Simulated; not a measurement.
# Cd4S12P4, a composed functional: a self-consistent calculation at fixed positions

Program: an electronic-structure code (development build), plane waves with its own PAW datasets. The cell is a crystal's, with a point defect. It was generated, and needn't be a real material.

## Input

Lengths are in Å, energies in eV and positions fractional. Keys for the starting density, mixing and convergence are left out.

```yaml
crystal:
  lattice:
    - [9.665791, 5.722119, 0.304025]
    - [-3.12549, 5.55508, -0.018179]
    - [-3.00555, 1.899026, 6.567219]
  atoms:
    - { symbol: Cd, position: [0.167306, 0.501693, 0.985139] }
    - { symbol: Cd, position: [0.677289, 0.998417, 0.993693] }
    - { symbol: Cd, position: [0.333329, 0.01172, 0.010403] }
    - { symbol: S, position: [0.84874, 0.510718, 0.029865] }
    - { symbol: P, position: [0.017347, 0.906388, 0.169335] }
    - { symbol: P, position: [0.536627, 0.429531, 0.170003] }
    - { symbol: P, position: [0.472724, 0.572549, 0.849555] }
    - { symbol: P, position: [0.965805, 0.090054, 0.831009] }
    - { symbol: S, position: [0.386348, 0.516132, 0.251316] }
    - { symbol: S, position: [0.889235, 0.017019, 0.252535] }
    - { symbol: S, position: [0.076568, 0.565415, 0.277167] }
    - { symbol: S, position: [0.572398, 0.080453, 0.25519] }
    - { symbol: S, position: [0.193265, 0.013907, 0.264253] }
    - { symbol: S, position: [0.704539, 0.53538, 0.246725] }
    - { symbol: S, position: [0.110984, 0.982665, 0.743246] }
    - { symbol: S, position: [0.615688, 0.460943, 0.768813] }
    - { symbol: Cd, position: [0.488874, 0.922322, 0.772287] }
    - { symbol: S, position: [0.957646, 0.428307, 0.73866] }
    - { symbol: S, position: [0.30007, 0.475113, 0.735886] }
    - { symbol: S, position: [0.79792, 0.976466, 0.742995] }
kpoints:
  mp_grid: { grid: [2, 3, 3], shift: [0.0, 0.0, 0.5] }
magnetization:
  spin_polarized: false
scf:
  occupations: { method: methfessel_paxton, width: 0.0163 }
  lower_state_search: "off"
hamiltonian:
  pseudopotentials: { kind: paw }
  xc: { exchange: r2scan, correlation: pbesol }
basis:
  ecutwfc: 500
```

## Result

- Free energy: -47057.6292 eV per cell, -2352.8815 eV per atom (its zero depends on the PAW datasets)
- Energy extrapolated to zero smearing: -47057.6291 eV per cell
- Valence electrons: 172
- k-points at the start of the run: 10
- Spin: not polarised

Electrons near each atom are the smooth valence density's integral over a sphere (radii in Å: Cd 1.40, S 1.32, P 1.39). The spheres may overlap, only waves up to 11 Å⁻¹ are summed, and the values aren't ionic charges.

| Atom | Electrons |
|---|---|
| Cd 1 | 18.52 |
| Cd 2 | 18.72 |
| Cd 3 | 18.52 |
| S 4 | 4.92 |
| P 5 | 5.52 |
| P 6 | 5.49 |
| P 7 | 5.59 |
| P 8 | 5.40 |
| S 9 | 5.41 |
| S 10 | 5.56 |
| S 11 | 5.42 |
| S 12 | 5.43 |
| S 13 | 5.31 |
| S 14 | 5.32 |
| S 15 | 5.39 |
| S 16 | 5.42 |
| Cd 17 | 19.05 |
| S 18 | 5.44 |
| S 19 | 5.30 |
| S 20 | 5.33 |

Long-wave Fourier components of the smooth valence density, as its integral over the cell times exp(-iG·r), in electrons:

| h k l | d, Å | Re | Im |
|---|---|---|---|
| 1 0 0 | 10.953 | -18.5 | -10.6 |
| 0 0 1 | 6.620 | 67.4 | 12.9 |
| 1 0 -1 | 6.321 | -10.2 | 3.10 |
| 0 1 0 | 5.757 | 23.5 | 5.17 |
| 0 1 1 | 5.727 | 9.96 | 10.7 |
| 2 0 0 | 5.476 | -1.85 | -12.1 |
| 1 1 0 | 5.355 | -20.8 | 8.68 |
| 1 -1 -1 | 5.247 | -0.42 | 23.4 |
| 1 0 1 | 5.178 | -9.03 | -21.4 |
| 1 1 1 | 4.920 | -11.8 | -1.73 |
| 1 -1 0 | 4.871 | -24.3 | 18.3 |
| 2 0 -1 | 4.773 | -15.3 | -22.6 |
| 2 1 0 | 4.217 | 3.25 | 17.4 |
| 2 -1 -1 | 4.122 | -12.0 | -0.52 |

This state isn't known to be the ground state.
